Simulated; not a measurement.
# Ca2Ir2F6, a composed functional: a self-consistent calculation at fixed positions

Program: an electronic-structure code (development build), plane waves with its own PAW datasets. The cell is a known structure type with other elements put in, at an estimated volume. It was generated, and needn't be a real material.

## Input

Lengths are in Å, energies in eV and positions fractional. Keys for the starting density, mixing and convergence are left out.

```yaml
crystal:
  lattice:
    - [3.275291, 0.0, 0.0]
    - [1.637645, -5.133512, 0.0]
    - [0.0, 0.0, -7.598982]
  atoms:
    - { symbol: Ca, position: [0.7492, 0.5016, 0.75] }
    - { symbol: Ca, position: [0.2508, 0.4984, 0.25] }
    - { symbol: Ir, position: [0.0, 0.0, 0.0] }
    - { symbol: Ir, position: [0.0, 0.0, 0.5] }
    - { symbol: F, position: [0.0779, 0.8442, 0.75] }
    - { symbol: F, position: [0.9221, 0.1558, 0.25] }
    - { symbol: F, position: [0.3658, 0.2684, 0.5548] }
    - { symbol: F, position: [0.6342, 0.7316, 0.0548] }
    - { symbol: F, position: [0.6342, 0.7316, 0.4452] }
    - { symbol: F, position: [0.3658, 0.2684, 0.9452] }
kpoints:
  mp_grid: { grid: [6, 4, 3], shift: [0.0, 0.5, 0.0] }
magnetization:
  spin_polarized: false
scf:
  occupations: { method: fermi_dirac }
  lower_state_search: "off"
hamiltonian:
  pseudopotentials: { kind: paw }
  xc: { exchange: { pbe: 0.25, rpbe: 0.75 }, correlation: lyp }
basis:
  ecutwfc: 420
```

## Result

- Free energy: -32368.4201 eV per cell, -3236.8420 eV per atom (its zero depends on the PAW datasets)
- Energy extrapolated to zero smearing: -32368.2769 eV per cell
- Valence electrons: 96
- k-points at the start of the run: 24
- Spin: not polarised

Electrons near each atom are the smooth valence density's integral over a sphere (radii in Å: Ca 1.40, Ir 1.40, F 0.96). The spheres may overlap, only waves up to 11 Å⁻¹ are summed, and the values aren't ionic charges.

| Atom | Electrons |
|---|---|
| Ca 1 | 8.45 |
| Ca 2 | 8.45 |
| Ir 3 | 16.06 |
| Ir 4 | 16.06 |
| F 5 | 6.79 |
| F 6 | 6.79 |
| F 7 | 6.74 |
| F 8 | 6.74 |
| F 9 | 6.74 |
| F 10 | 6.74 |

Long-wave Fourier components of the smooth valence density, as its integral over the cell times exp(-iG·r), in electrons:

| h k l | d, Å | Re | Im |
|---|---|---|---|
| 0 1 0 | 5.133 | 16.6 | 0.00 |
| 0 1 1 | 4.254 | -1.96 | 0.00 |
| 0 1 -1 | 4.254 | 1.96 | 0.00 |
| 0 0 2 | 3.800 | 17.5 | 0.00 |
| 1 0 0 | 3.120 | 15.8 | 0.00 |
| 1 1 0 | 3.120 | 15.8 | 0.00 |
| 0 1 2 | 3.054 | 23.6 | 0.00 |
| 0 1 -2 | 3.054 | 23.6 | 0.00 |
| 1 0 1 | 2.886 | -0.51 | 0.00 |
| 1 0 -1 | 2.886 | 0.51 | 0.00 |
| 1 1 1 | 2.886 | 0.51 | 0.00 |
| 1 1 -1 | 2.886 | -0.51 | 0.00 |
| 0 2 0 | 2.567 | 3.49 | 0.00 |
| 0 2 1 | 2.432 | -9.97 | 0.00 |

This state isn't known to be the ground state.
